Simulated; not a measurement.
# Cr4Se4Nb2, r2SCAN: a self-consistent calculation at fixed positions

Program: an electronic-structure code (development build), plane waves with its own PAW datasets. The cell is disordered. It was generated, and needn't be a real material.

## Input

Lengths are in Å, energies in eV and positions fractional. Keys for the starting density, mixing and convergence are left out.

```yaml
crystal:
  lattice:
    - [5.66592, 0.272136, 0.665152]
    - [-0.549058, 6.540857, -1.079351]
    - [0.388438, 1.153235, 5.126]
  atoms:
    - { symbol: Cr, position: [0.341904, 0.243963, 0.011402] }
    - { symbol: Cr, position: [0.739928, 0.032824, 0.961584] }
    - { symbol: Se, position: [0.685339, 0.720712, 0.299837] }
    - { symbol: Se, position: [0.478404, 0.37983, 0.434133] }
    - { symbol: Cr, position: [0.126988, 0.864251, 0.091849] }
    - { symbol: Cr, position: [0.366698, 0.003096, 0.598493] }
    - { symbol: Se, position: [0.109986, 0.500626, 0.303761] }
    - { symbol: Se, position: [0.848737, 0.17891, 0.476883] }
    - { symbol: Nb, position: [0.528623, 0.652082, 0.838829] }
    - { symbol: Nb, position: [0.018462, 0.505821, 0.821232] }
kpoints:
  mp_grid: { grid: [3, 3, 4], shift: [0.0, 0.5, 0.5] }
magnetization:
  spin_polarized: false
scf:
  occupations: { method: cold, width: 0.0878 }
  lower_state_search: "off"
hamiltonian:
  pseudopotentials: { kind: paw }
  xc: r2scan
basis:
  ecutwfc: 500
```

## Result

- Free energy: -44559.6039 eV per cell, -4455.9604 eV per atom (its zero depends on the PAW datasets)
- Energy extrapolated to zero smearing: -44559.6048 eV per cell
- Valence electrons: 146
- k-points at the start of the run: 18
- Spin: not polarised

Electrons near each atom are the smooth valence density's integral over a sphere (radii in Å: Cr 1.40, Se 1.40, Nb 1.40). The spheres may overlap, only waves up to 11 Å⁻¹ are summed, and the values aren't ionic charges.

| Atom | Electrons |
|---|---|
| Cr 1 | 13.15 |
| Cr 2 | 13.00 |
| Se 3 | 15.16 |
| Se 4 | 15.19 |
| Cr 5 | 13.14 |
| Cr 6 | 12.94 |
| Se 7 | 15.31 |
| Se 8 | 14.99 |
| Nb 9 | 11.15 |
| Nb 10 | 11.12 |

Long-wave Fourier components of the smooth valence density, as its integral over the cell times exp(-iG·r), in electrons:

| h k l | d, Å | Re | Im |
|---|---|---|---|
| 0 1 0 | 6.629 | -5.00 | -5.16 |
| 1 0 0 | 5.588 | -7.52 | -1.79 |
| 0 0 1 | 5.155 | -1.21 | -13.3 |
| 1 -1 0 | 4.417 | 2.21 | 6.74 |
| 1 0 1 | 4.235 | 8.68 | -16.2 |
| 0 1 1 | 4.200 | 14.3 | 23.5 |
| 1 1 0 | 4.141 | -9.31 | 11.3 |
| 0 1 -1 | 3.950 | 4.69 | 3.30 |
| 1 1 1 | 3.573 | 4.87 | 12.0 |
| 1 -1 1 | 3.565 | 5.61 | -15.3 |
| 1 0 -1 | 3.459 | 5.82 | 0.29 |
| 0 2 0 | 3.314 | 6.81 | -4.56 |
| 1 -1 -1 | 3.177 | 6.47 | 8.95 |
| 1 1 -1 | 2.968 | -16.7 | 9.78 |

This state isn't known to be the ground state.
